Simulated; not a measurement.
# Zn2, a composed functional: a self-consistent calculation at fixed positions

Program: an electronic-structure code (development build), plane waves with its own PAW datasets. The system is an isolated atom, molecule or cluster in a periodic box.

## Input

Lengths are in Å, energies in eV and positions fractional. Keys for the starting density, mixing and convergence are left out.

```yaml
crystal:
  lattice:
    - [13.977748, 0.0, 0.0]
    - [0.0, 11.908374, 0.0]
    - [0.0, 0.0, 11.9996]
  atoms:
    - { symbol: Zn, position: [0.728019, 0.284151, 0.755059] }
    - { symbol: Zn, position: [0.93823, 0.298417, 0.88797] }
kpoints:
  mp_grid: { grid: [1, 1, 1], shift: [0.0, 0.0, 0.0] }
magnetization:
  spin_polarized: false
scf:
  occupations: { method: fermi_dirac }
  lower_state_search: "off"
hamiltonian:
  pseudopotentials: { kind: paw }
  xc: { exchange: { rpw86: 0.52, b88: 0.48 }, correlation: pbe }
basis:
  ecutwfc: 420
```

## Result

- Free energy: -6675.7110 eV per cell, -3337.8555 eV per atom (its zero depends on the PAW datasets)
- Energy extrapolated to zero smearing: -6675.7110 eV per cell
- Valence electrons: 24
- k-points at the start of the run: 1
- Spin: not polarised

Electrons near each atom are the smooth valence density's integral over a sphere (radii in Å: Zn 1.40). The spheres may overlap, only waves up to 11 Å⁻¹ are summed, and the values aren't ionic charges.

| Atom | Electrons |
|---|---|
| Zn 1 | 10.83 |
| Zn 2 | 10.83 |

Long-wave Fourier components of the smooth valence density, as its integral over the cell times exp(-iG·r), in electrons:

| h k l | d, Å | Re | Im |
|---|---|---|---|
| 1 0 0 | 13.978 | 9.25 | 16.1 |
| 0 0 1 | 12.000 | 9.26 | 19.2 |
| 0 1 0 | 11.908 | -5.97 | -22.5 |
| 1 0 1 | 9.105 | -6.09 | 8.91 |
| 1 0 -1 | 9.105 | 22.1 | -1.62 |
| 1 1 0 | 9.065 | 12.3 | -12.2 |
| 1 -1 0 | 9.065 | -18.0 | 4.84 |
| 0 1 1 | 8.453 | 15.4 | -13.2 |
| 0 1 -1 | 8.453 | -20.8 | -3.99 |
| 1 1 1 | 7.233 | 9.07 | 3.21 |
| 1 1 -1 | 7.233 | -6.96 | -20.2 |
| 1 -1 1 | 7.233 | -7.44 | -8.61 |
| 1 -1 -1 | 7.233 | -4.04 | 21.4 |
| 2 0 0 | 6.989 | -2.74 | 4.72 |

This state isn't known to be the ground state.
